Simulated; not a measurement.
# MgCl2O2H4, LC-ωPBE: a self-consistent calculation at fixed positions

Program: an electronic-structure code (development build), plane waves with its own PAW datasets. The cell is strained, with displaced atoms. It was generated, and needn't be a real material.

## Input

Lengths are in Å, energies in eV and positions fractional. Keys for the starting density, mixing and convergence are left out.

```yaml
crystal:
  lattice:
    - [3.71547, 4.043003, 0.06942]
    - [3.620496, -3.960925, 0.009388]
    - [0.52576, -0.018994, -3.533488]
  atoms:
    - { symbol: Mg, position: [0.995812, 0.007757, 0.990006] }
    - { symbol: Cl, position: [0.243075, 0.232821, 0.422565] }
    - { symbol: Cl, position: [0.757738, 0.771045, 0.576862] }
    - { symbol: O, position: [0.234707, 0.757874, 0.019041] }
    - { symbol: O, position: [0.763353, 0.239739, 0.990686] }
    - { symbol: H, position: [0.389994, 0.761342, 0.875581] }
    - { symbol: H, position: [0.243097, 0.606451, 0.161022] }
    - { symbol: H, position: [0.595738, 0.217746, 0.142931] }
    - { symbol: H, position: [0.776061, 0.370076, 0.851949] }
kpoints:
  mp_grid: { grid: [2, 2, 4], shift: [0, 0, 0] }
magnetization:
  spin_polarized: false
scf:
  occupations: { method: fermi_dirac, width: 0.0142 }
hamiltonian:
  pseudopotentials: { kind: paw }
  xc: lc_wpbe
basis:
  ecutwfc: 420
```

## Result

The hybrid ran on the mesh above. Its free energy and density were then corrected to a 4×4×5 mesh, by adding the change that a PBE run showed between the two meshes.

- Free energy: -5294.1980 eV per cell, -588.2442 eV per atom (its zero depends on the PAW datasets)
- Valence electrons: 40
- k-points at the start of the run: 12
- Spin: not polarised

Electrons near each atom are the smooth valence density's integral over a sphere (radii in Å: Mg 1.40, Cl 1.28, O 0.95, H 0.66). The spheres may overlap, only waves up to 11 Å⁻¹ are summed, and the values aren't ionic charges.

| Atom | Electrons |
|---|---|
| Mg 1 | 9.68 |
| Cl 2 | 6.33 |
| Cl 3 | 6.33 |
| O 4 | 6.13 |
| O 5 | 6.20 |
| H 6 | 1.08 |
| H 7 | 1.19 |
| H 8 | 0.90 |
| H 9 | 1.57 |

Long-wave Fourier components of the smooth valence density, as its integral over the cell times exp(-iG·r), in electrons:

| h k l | d, Å | Re | Im |
|---|---|---|---|
| 1 0 0 | 5.447 | 9.12 | 0.19 |
| 0 1 0 | 5.314 | 9.67 | -0.46 |
| 1 -1 0 | 4.001 | 5.34 | 0.85 |
| 1 1 0 | 3.633 | 10.1 | 0.17 |
| 0 0 1 | 3.539 | 11.1 | 0.10 |
| 0 1 1 | 3.107 | 3.74 | 0.11 |
| 1 0 1 | 3.102 | 2.50 | 0.72 |
| 1 0 -1 | 2.849 | 11.3 | -0.28 |
| 0 1 -1 | 2.807 | 8.70 | -0.85 |
| 1 1 1 | 2.728 | 21.8 | 0.08 |
| 2 0 0 | 2.724 | -8.45 | 0.45 |
| 1 -1 -1 | 2.670 | -7.31 | -0.09 |
| 0 2 0 | 2.657 | -8.11 | -0.73 |
| 1 -1 1 | 2.632 | -7.74 | 1.18 |

This state isn't known to be the ground state.
